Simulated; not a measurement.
# Rb2Ir2H8, PBE: a self-consistent calculation at fixed positions

Program: an electronic-structure code (development build), plane waves with its own PAW datasets. The cell is a known structure type with other elements put in, at an estimated volume. It was generated, and needn't be a real material.

## Input

Lengths are in Å, energies in eV and positions fractional. Keys for the starting density, mixing and convergence are left out.

```yaml
crystal:
  lattice:
    - [0.0, 5.206263, 0.0]
    - [5.206263, 0.0, 0.0]
    - [2.603132, 2.603132, -4.064634]
  atoms:
    - { symbol: Rb, position: [0.2329, 0.2329, 0.5342] }
    - { symbol: Rb, position: [0.7671, 0.7671, 0.4658] }
    - { symbol: Ir, position: [0.5, 0.0, 0.0], spin: 1.0 }
    - { symbol: Ir, position: [0.0, 0.5, 0.0], spin: 1.0 }
    - { symbol: H, position: [0.4551, 0.2043, 0.8406] }
    - { symbol: H, position: [0.7957, 0.2957, 0.1594] }
    - { symbol: H, position: [0.7043, 0.9551, 0.8406] }
    - { symbol: H, position: [0.0449, 0.5449, 0.1594] }
    - { symbol: H, position: [0.5449, 0.0449, 0.1594] }
    - { symbol: H, position: [0.2043, 0.4551, 0.8406] }
    - { symbol: H, position: [0.2957, 0.7957, 0.1594] }
    - { symbol: H, position: [0.9551, 0.7043, 0.8406] }
kpoints:
  mp_grid: { grid: [4, 4, 5], shift: [0.0, 0.0, 0.5] }
magnetization:
  spin_polarized: true
scf:
  occupations: { method: fermi_dirac, width: 0.0496 }
hamiltonian:
  pseudopotentials: { kind: paw }
  xc: pbe
basis:
  ecutwfc: 420
```

## Result

- Free energy: -30490.7621 eV per cell, -2540.8968 eV per atom (its zero depends on the PAW datasets)
- Energy extrapolated to zero smearing: -30490.7538 eV per cell
- Valence electrons: 60
- k-points at the start of the run: 27
- Spin: collinear, with every site's spin moment under 0.01 μB

Electrons near each atom are the smooth valence density's integral over a sphere (radii in Å: Rb 1.40, Ir 1.40, H 0.66). The spheres may overlap, only waves up to 11 Å⁻¹ are summed, and the values aren't ionic charges.

| Atom | Electrons |
|---|---|
| Rb 1 | 7.63 |
| Rb 2 | 7.63 |
| Ir 3 | 18.26 |
| Ir 4 | 18.26 |
| H 5 | 1.58 |
| H 6 | 1.58 |
| H 7 | 1.58 |
| H 8 | 1.58 |
| H 9 | 1.58 |
| H 10 | 1.58 |
| H 11 | 1.58 |
| H 12 | 1.58 |

Long-wave Fourier components of the smooth valence density, as its integral over the cell times exp(-iG·r), in electrons:

| h k l | d, Å | Re | Im |
|---|---|---|---|
| 0 1 1 | 4.384 | 1.27 | 0.00 |
| 1 0 1 | 4.384 | 1.27 | 0.00 |
| 0 1 0 | 4.384 | 1.27 | 0.00 |
| 1 0 0 | 4.384 | 1.27 | 0.00 |
| 0 0 1 | 4.065 | 17.7 | 0.00 |
| 1 -1 0 | 3.681 | -16.4 | 0.00 |
| 1 1 1 | 3.681 | -16.4 | 0.00 |
| 1 1 2 | 2.729 | -26.6 | -2.22 |
| 1 1 0 | 2.729 | -26.6 | 2.22 |
| 1 -1 1 | 2.729 | -26.6 | 2.22 |
| 1 -1 -1 | 2.729 | -26.6 | -2.22 |
| 0 2 1 | 2.603 | 24.1 | 0.00 |
| 2 0 1 | 2.603 | 24.1 | 0.00 |
| 0 1 2 | 2.404 | -1.84 | 0.00 |

This state isn't known to be the ground state.
